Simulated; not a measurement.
# Zn4Ag2Au2, r2SCAN: a self-consistent calculation at fixed positions

Program: an electronic-structure code (development build), plane waves with its own PAW datasets. The cell is disordered. It was generated, and needn't be a real material.

## Input

Lengths are in Å, energies in eV and positions fractional. Keys for the starting density, mixing and convergence are left out.

```yaml
crystal:
  lattice:
    - [4.852225, -0.1225, -0.890685]
    - [-0.256078, 5.046274, 1.023097]
    - [-0.440267, -0.96125, 5.742967]
  atoms:
    - { symbol: Zn, position: [0.339645, 0.570381, 0.133769] }
    - { symbol: Zn, position: [0.41617, 0.857775, 0.677468] }
    - { symbol: Zn, position: [0.572306, 0.007523, 0.307781] }
    - { symbol: Zn, position: [0.029334, 0.838296, 0.288905] }
    - { symbol: Ag, position: [0.194141, 0.293983, 0.501581] }
    - { symbol: Ag, position: [0.733959, 0.541954, 0.539849] }
    - { symbol: Au, position: [0.605914, 0.279427, 0.926188] }
    - { symbol: Au, position: [0.989324, 0.944539, 0.842773] }
kpoints:
  mp_grid: { grid: [4, 4, 3], shift: [0.5, 0.5, 0.0] }
magnetization:
  spin_polarized: false
scf:
  occupations: { method: fermi_dirac, width: 0.0312 }
  lower_state_search: "off"
hamiltonian:
  pseudopotentials: { kind: paw }
  xc: r2scan
basis:
  ecutwfc: 500
```

## Result

- Free energy: -54836.8878 eV per cell, -6854.6110 eV per atom (its zero depends on the PAW datasets)
- Energy extrapolated to zero smearing: -54836.8846 eV per cell
- Valence electrons: 124
- k-points at the start of the run: 24
- Spin: not polarised

Electrons near each atom are the smooth valence density's integral over a sphere (radii in Å: Zn 1.40, Ag 1.40, Au 1.40). The spheres may overlap, only waves up to 11 Å⁻¹ are summed, and the values aren't ionic charges.

| Atom | Electrons |
|---|---|
| Zn 1 | 11.22 |
| Zn 2 | 11.37 |
| Zn 3 | 11.31 |
| Zn 4 | 11.38 |
| Ag 5 | 18.16 |
| Ag 6 | 18.17 |
| Au 7 | 17.88 |
| Au 8 | 17.86 |

Long-wave Fourier components of the smooth valence density, as the integral over the cell of the density times exp(-iG·r), in electrons:

| h k l | d, Å | Re | Im |
|---|---|---|---|
| 0 0 1 | 5.657 | -13.1 | 6.71 |
| 0 1 0 | 5.124 | 4.85 | -0.75 |
| 1 0 0 | 4.756 | -6.21 | 0.38 |
| 1 0 -1 | 4.180 | 2.97 | 1.94 |
| 0 1 1 | 3.819 | 14.8 | 2.64 |
| 0 1 -1 | 3.777 | 4.51 | -5.91 |
| 1 -1 0 | 3.680 | 10.8 | -13.4 |
| 1 -1 -1 | 3.408 | -18.0 | -7.94 |
| 1 1 0 | 3.320 | 9.91 | 6.03 |
| 1 0 1 | 3.267 | -11.2 | 4.53 |
| 1 1 -1 | 3.093 | 19.2 | 19.5 |
| 1 -1 1 | 2.839 | 2.06 | 2.46 |
| 0 0 2 | 2.829 | 5.79 | 7.82 |
| 1 0 -2 | 2.745 | 8.89 | -7.43 |

This state isn't known to be the ground state.
